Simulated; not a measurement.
# NiSnTi, r2SCAN: a self-consistent calculation at fixed positions

Program: an electronic-structure code (development build), plane waves with its own PAW datasets. The cell is strained, with displaced atoms. It was generated, and needn't be a real material.

## Input

Lengths are in Å, energies in eV and positions fractional. Keys for the starting density, mixing and convergence are left out.

```yaml
crystal:
  lattice:
    - [-0.002112, 3.003105, 3.025346]
    - [2.979564, 0.027741, 2.995493]
    - [2.979592, 2.97328, 0.027713]
  atoms:
    - { symbol: Ni, position: [0.494515, 0.505278, 0.491802] }
    - { symbol: Sn, position: [0.255899, 0.234254, 0.252004] }
    - { symbol: Ti, position: [0.001694, 0.002326, 0.998812] }
kpoints:
  mp_grid: { grid: [5, 5, 5], shift: [0.0, 0.5, 0.5] }
magnetization:
  spin_polarized: false
scf:
  occupations: { method: cold, width: 0.0161 }
  lower_state_search: "off"
hamiltonian:
  pseudopotentials: { kind: paw }
  xc: r2scan
basis:
  ecutwfc: 500
```

## Result

- Free energy: -14387.7467 eV per cell, -4795.9156 eV per atom (its zero depends on the PAW datasets)
- Energy extrapolated to zero smearing: -14387.7467 eV per cell
- Valence electrons: 44
- k-points at the start of the run: 63
- Spin: not polarised

Electrons near each atom are the smooth valence density's integral over a sphere (radii in Å: Ni 1.38, Sn 1.40, Ti 1.40). The spheres may overlap, only waves up to 11 Å⁻¹ are summed, and the values aren't ionic charges.

| Atom | Electrons |
|---|---|
| Ni 1 | 17.76 |
| Sn 2 | 12.87 |
| Ti 3 | 10.89 |

Long-wave Fourier components of the smooth valence density, as the integral over the cell of the density times exp(-iG·r), in electrons:

| h k l | d, Å | Re | Im |
|---|---|---|---|
| 1 0 0 | 3.469 | -6.84 | -9.75 |
| 1 1 1 | 3.466 | -6.95 | 8.23 |
| 0 0 1 | 3.423 | -6.61 | -9.76 |
| 0 1 0 | 3.423 | -5.60 | -8.66 |
| 1 1 0 | 2.996 | 12.7 | -0.68 |
| 0 1 1 | 2.981 | 12.7 | -0.51 |
| 1 0 1 | 2.974 | 12.6 | 1.56 |
| 2 1 1 | 2.131 | 21.8 | 0.89 |
| 1 0 -1 | 2.114 | 21.7 | -0.41 |
| 1 2 1 | 2.112 | 21.6 | 0.86 |
| 1 -1 0 | 2.106 | 21.5 | 0.01 |
| 1 1 2 | 2.104 | 21.5 | 1.28 |
| 0 1 -1 | 2.091 | 21.4 | -0.42 |
| 2 1 0 | 1.815 | -5.48 | 3.95 |

This state isn't known to be the ground state. Spin polarisation was switched off, and a magnetic state may lie much lower.
